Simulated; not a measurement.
# W3B6, r2SCAN: a self-consistent calculation at fixed positions

Program: an electronic-structure code (development build), plane waves with its own PAW datasets. The cell is a slab in vacuum. It was generated, and needn't be a real material.

## Input

Lengths are in Å, energies in eV and positions fractional. Keys for the starting density, mixing and convergence are left out.

```yaml
crystal:
  lattice:
    - [4.645868, 0.0, 0.0]
    - [1.042618, 2.896034, 0.0]
    - [0.0, 0.0, 21.82093482]
  atoms:
    - { symbol: W, position: [0.225029, 0.114409, 0.40516754] }
    - { symbol: W, position: [0.632383, 0.324555, 0.50273321] }
    - { symbol: W, position: [0.047189, 0.603491, 0.5959418] }
    - { symbol: B, position: [0.641818, 0.415536, 0.38953418] }
    - { symbol: B, position: [0.058623, 0.66841, 0.48738388] }
    - { symbol: B, position: [0.458391, 0.895348, 0.58509515] }
    - { symbol: B, position: [0.781436, 0.813269, 0.41983716] }
    - { symbol: B, position: [0.196933, 0.080374, 0.51729836] }
    - { symbol: B, position: [0.603907, 0.320021, 0.61046582] }
kpoints:
  mp_grid: { grid: [4, 6, 1], shift: [0.0, 0.5, 0.0] }
magnetization:
  spin_polarized: false
scf:
  occupations: { method: cold, width: 0.2176 }
  lower_state_search: "off"
hamiltonian:
  pseudopotentials: { kind: paw }
  xc: r2scan
efield:
  axis: 3
  dipole_correction: true
basis:
  ecutwfc: 500
```

## Result

- Free energy: -32128.1540 eV per cell, -3569.7949 eV per atom (its zero depends on the PAW datasets)
- Energy extrapolated to zero smearing: -32128.1492 eV per cell
- Valence electrons: 60
- k-points at the start of the run: 12
- Spin: not polarised

Electrons near each atom are the smooth valence density's integral over a sphere (radii in Å: W 1.40, B 1.15). The spheres may overlap, only waves up to 11 Å⁻¹ are summed, and the values aren't ionic charges.

| Atom | Electrons |
|---|---|
| W 1 | 12.32 |
| W 2 | 12.60 |
| W 3 | 12.40 |
| B 4 | 2.95 |
| B 5 | 3.31 |
| B 6 | 3.26 |
| B 7 | 3.20 |
| B 8 | 3.35 |
| B 9 | 3.01 |

Long-wave Fourier components of the smooth valence density, as its integral over the cell times exp(-iG·r), in electrons:

| h k l | d, Å | Re | Im |
|---|---|---|---|
| 0 0 1 | 21.821 | -52.1 | 0.48 |
| 0 0 2 | 10.911 | 32.2 | -0.78 |
| 0 0 3 | 7.274 | -9.27 | 0.81 |
| 0 0 4 | 5.455 | -7.62 | -0.67 |
| 1 0 0 | 4.371 | 2.40 | -3.71 |
| 0 0 5 | 4.364 | 13.6 | 0.52 |
| 1 0 1 | 4.286 | -3.71 | 5.19 |
| 1 0 -1 | 4.286 | 1.00 | -0.56 |
| 1 0 2 | 4.058 | 2.33 | -3.15 |
| 1 0 -2 | 4.058 | -5.11 | 5.81 |
| 1 0 3 | 3.747 | 1.20 | -1.63 |
| 1 0 -3 | 3.747 | 8.39 | -9.95 |
| 0 0 6 | 3.637 | -9.59 | -0.52 |
| 1 0 4 | 3.411 | -5.46 | 7.21 |

This state isn't known to be the ground state.
